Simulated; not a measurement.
# Ce4Mo2Si4C2, r2SCAN: a self-consistent calculation at fixed positions

Program: an electronic-structure code (development build), plane waves with its own PAW datasets. The cell is a known structure type with other elements put in, at an estimated volume. It was generated, and needn't be a real material.

## Input

Lengths are in Å, energies in eV and positions fractional. Keys for the starting density, mixing and convergence are left out.

```yaml
crystal:
  lattice:
    - [7.05631838, 0.0, 0.0]
    - [0.0, 7.05631838, 0.0]
    - [0.0, 0.0, 4.2588597]
  atoms:
    - { symbol: Ce, position: [0.17653, 0.67653, 0.5] }
    - { symbol: Ce, position: [0.32347, 0.17653, 0.5] }
    - { symbol: Ce, position: [0.82347, 0.32347, 0.5] }
    - { symbol: Ce, position: [0.67653, 0.82347, 0.5] }
    - { symbol: Mo, position: [0.0, 0.0, 0.0] }
    - { symbol: Mo, position: [0.5, 0.5, 0.0] }
    - { symbol: Si, position: [0.62546, 0.12546, 0.0] }
    - { symbol: Si, position: [0.87454, 0.62546, 0.0] }
    - { symbol: Si, position: [0.37454, 0.87454, 0.0] }
    - { symbol: Si, position: [0.12546, 0.37454, 0.0] }
    - { symbol: C, position: [0.0, 0.0, 0.5] }
    - { symbol: C, position: [0.5, 0.5, 0.5] }
kpoints:
  mp_grid: { grid: [3, 3, 4], shift: [0.0, 0.0, 0.0] }
magnetization:
  spin_polarized: false
scf:
  occupations: { method: fermi_dirac, width: 0.0663 }
  lower_state_search: standard
hamiltonian:
  pseudopotentials: { kind: paw }
  xc: r2scan
basis:
  ecutwfc: 500
```

## Result

- Free energy: -39361.4079 eV per cell, -3280.1173 eV per atom (its zero depends on the PAW datasets)
- Energy extrapolated to zero smearing: -39361.3177 eV per cell
- Valence electrons: 100
- k-points at the start of the run: 9
- Spin: not polarised

Electrons near each atom are the smooth valence density's integral over a sphere (radii in Å: Ce 1.40, Mo 1.40, Si 1.40, C 1.06). The spheres may overlap, only waves up to 11 Å⁻¹ are summed, and the values aren't ionic charges.

| Atom | Electrons |
|---|---|
| Ce 1 | 9.43 |
| Ce 2 | 9.43 |
| Ce 3 | 9.43 |
| Ce 4 | 9.43 |
| Mo 5 | 12.69 |
| Mo 6 | 12.69 |
| Si 7 | 3.52 |
| Si 8 | 3.52 |
| Si 9 | 3.52 |
| Si 10 | 3.52 |
| C 11 | 3.79 |
| C 12 | 3.79 |

Long-wave Fourier components of the smooth valence density, as its integral over the cell times exp(-iG·r), in electrons:

| h k l | d, Å | Re | Im |
|---|---|---|---|
| 1 1 0 | 4.990 | 17.2 | 0.00 |
| 1 -1 0 | 4.990 | 17.2 | 0.00 |
| 0 0 1 | 4.259 | -5.85 | 0.00 |
| 0 2 0 | 3.528 | 9.32 | 0.00 |
| 2 0 0 | 3.528 | 9.32 | 0.00 |
| 1 1 1 | 3.239 | 12.9 | 0.00 |
| 1 1 -1 | 3.239 | 12.9 | 0.00 |
| 1 -1 1 | 3.239 | 12.9 | 0.00 |
| 1 -1 -1 | 3.239 | 12.9 | 0.00 |
| 1 2 0 | 3.156 | -10.4 | 0.00 |
| 1 -2 0 | 3.156 | 10.4 | 0.00 |
| 2 1 0 | 3.156 | 10.4 | 0.00 |
| 2 -1 0 | 3.156 | -10.4 | 0.00 |
| 0 2 1 | 2.717 | 18.3 | 0.00 |

This state isn't known to be the ground state.
